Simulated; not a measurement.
# ZnHgO2, PBE: a self-consistent calculation at fixed positions

Program: an electronic-structure code (development build), plane waves with its own PAW datasets. The cell is a known structure type with other elements put in, then strained and with its atoms displaced. It was generated, and needn't be a real material.

## Input

Lengths are in Å, energies in eV and positions fractional. Keys for the starting density, mixing and convergence are left out.

```yaml
crystal:
  lattice:
    - [2.78269, 1.626948, 0.030089]
    - [2.850323, -1.74319, 0.041743]
    - [0.051552, 0.017302, -5.480863]
  atoms:
    - { symbol: Zn, position: [0.962391, 0.034691, 0.982463] }
    - { symbol: Hg, position: [0.533894, 0.503341, 0.462326] }
    - { symbol: O, position: [0.38212, 0.289675, 0.200997] }
    - { symbol: O, position: [0.553097, 0.642716, 0.78388] }
kpoints:
  mp_grid: { grid: [6, 6, 4], shift: [0.5, 0.5, 0.0] }
magnetization:
  spin_polarized: false
scf:
  occupations: { method: methfessel_paxton, width: 0.0868 }
  lower_state_search: "off"
hamiltonian:
  pseudopotentials: { kind: paw }
  xc: pbe
basis:
  ecutwfc: 420
```

## Result

- Free energy: -18263.7738 eV per cell, -4565.9435 eV per atom (its zero depends on the PAW datasets)
- Energy extrapolated to zero smearing: -18263.7738 eV per cell
- Valence electrons: 44
- k-points at the start of the run: 72
- Spin: not polarised

Electrons near each atom are the smooth valence density's integral over a sphere (radii in Å: Zn 1.40, Hg 1.40, O 0.95). The spheres may overlap, only waves up to 11 Å⁻¹ are summed, and the values aren't ionic charges.

| Atom | Electrons |
|---|---|
| Zn 1 | 11.29 |
| Hg 2 | 19.53 |
| O 3 | 5.83 |
| O 4 | 5.77 |

Long-wave Fourier components of the smooth valence density, as its integral over the cell times exp(-iG·r), in electrons:

| h k l | d, Å | Re | Im |
|---|---|---|---|
| 0 0 1 | 5.481 | -3.25 | -2.68 |
| 0 1 0 | 2.943 | -7.96 | -2.36 |
| 1 0 0 | 2.840 | -10.9 | 2.92 |
| 1 1 0 | 2.815 | 18.9 | -2.81 |
| 0 0 2 | 2.740 | 10.8 | 6.36 |
| 0 1 -1 | 2.601 | 23.8 | -4.27 |
| 0 1 1 | 2.586 | 10.7 | -0.55 |
| 1 0 1 | 2.525 | 12.3 | 1.44 |
| 1 0 -1 | 2.518 | 19.1 | -3.27 |
| 1 1 -1 | 2.507 | -8.86 | 1.30 |
| 1 1 1 | 2.501 | 3.55 | 4.27 |
| 0 1 -2 | 2.013 | 3.98 | 1.55 |
| 0 1 2 | 1.999 | -1.02 | -3.56 |
| 1 0 2 | 1.976 | 1.06 | 1.70 |

This state isn't known to be the ground state.
